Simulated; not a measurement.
# Pd3Tl3Dy3, PBE +U: a self-consistent calculation at fixed positions

Program: an electronic-structure code (development build), plane waves with its own PAW datasets. The cell is strained, with displaced atoms. It was generated, and needn't be a real material.

## Input

Lengths are in Å, energies in eV and positions fractional. Keys for the starting density, mixing and convergence are left out.

```yaml
crystal:
  lattice:
    - [7.869475, -0.001816, 0.033192]
    - [-3.93631, 6.788156, -0.01812]
    - [0.016037, -0.00085, 3.833749]
  atoms:
    - { symbol: Pd, position: [0.986875, 0.979981, 0.42335], spin: 1.0 }
    - { symbol: Pd, position: [0.296513, 0.661133, 0.000463], spin: 1.0 }
    - { symbol: Pd, position: [0.696929, 0.358226, 0.979792], spin: 1.0 }
    - { symbol: Tl, position: [0.227767, 0.97782, 0.982324] }
    - { symbol: Tl, position: [0.770139, 0.810695, 0.985082] }
    - { symbol: Tl, position: [0.005319, 0.255521, 0.01308] }
    - { symbol: Dy, position: [0.607563, 0.021651, 0.519952], spin: 5.0 }
    - { symbol: Dy, position: [0.402576, 0.413698, 0.484133], spin: 5.0 }
    - { symbol: Dy, position: [0.013739, 0.604548, 0.475627], spin: 5.0 }
kpoints:
  mp_grid: { grid: [3, 3, 5], shift: [0.0, 0.5, 0.5] }
magnetization:
  spin_polarized: true
scf:
  occupations: { method: fermi_dirac }
hamiltonian:
  pseudopotentials: { kind: paw }
  xc: pbe
  hubbard:
    projectors: all-electron-ortho-atomic
    sites:
      - { species: Dy, l: f, u_eff: 5.75 }
      - { species: Pd, l: d, u_eff: 1.22 }
basis:
  ecutwfc: 420
```

## Result

- Free energy: -87067.2980 eV per cell, -9674.1442 eV per atom (its zero depends on the PAW datasets)
- Energy extrapolated to zero smearing: -87067.2006 eV per cell
- Valence electrons: 153
- k-points at the start of the run: 23
- Spin: collinear
- Total spin moment of the cell: about 15.7 μB

Electrons near each atom are the smooth valence density's integral over a sphere (radii in Å: Pd 1.40, Tl 1.40, Dy 1.40). The spheres may overlap, only waves up to 11 Å⁻¹ are summed, and the values aren't ionic charges. The spin moments are the program's own, from other spheres that don't overlap.

| Atom | Electrons | Spin moment, μB |
|---|---|---|
| Pd 1 | 17.80 | 0.01 |
| Pd 2 | 17.38 | -0.01 |
| Pd 3 | 17.28 | -0.02 |
| Tl 4 | 11.49 | 0.00 |
| Tl 5 | 11.65 | 0.00 |
| Tl 6 | 11.48 | 0.00 |
| Dy 7 | 17.64 | 5.07 |
| Dy 8 | 17.57 | 5.07 |
| Dy 9 | 17.76 | 5.04 |

Long-wave Fourier components of the smooth valence density, as its integral over the cell times exp(-iG·r), in electrons:

| h k l | d, Å | Re | Im |
|---|---|---|---|
| 1 -1 0 | 6.809 | -4.74 | 1.30 |
| 1 0 0 | 6.807 | 9.87 | 0.17 |
| 0 1 0 | 6.787 | 0.53 | 3.27 |
| 2 -1 0 | 3.935 | 11.2 | -10.3 |
| 1 -2 0 | 3.923 | 14.8 | 11.8 |
| 1 1 0 | 3.922 | 19.2 | 22.9 |
| 0 0 1 | 3.834 | -2.12 | -5.44 |
| 2 -2 0 | 3.405 | 22.0 | 3.78 |
| 2 0 0 | 3.403 | 5.35 | -2.33 |
| 0 2 0 | 3.394 | 20.8 | 7.50 |
| 1 -1 1 | 3.351 | -8.97 | -6.36 |
| 1 0 1 | 3.350 | -4.20 | -10.0 |
| 0 1 -1 | 3.339 | -8.25 | 1.88 |
| 0 1 1 | 3.337 | -5.48 | -0.64 |

This state isn't known to be the ground state. An open f shell has many self-consistent states, and a run often ends in a higher one.
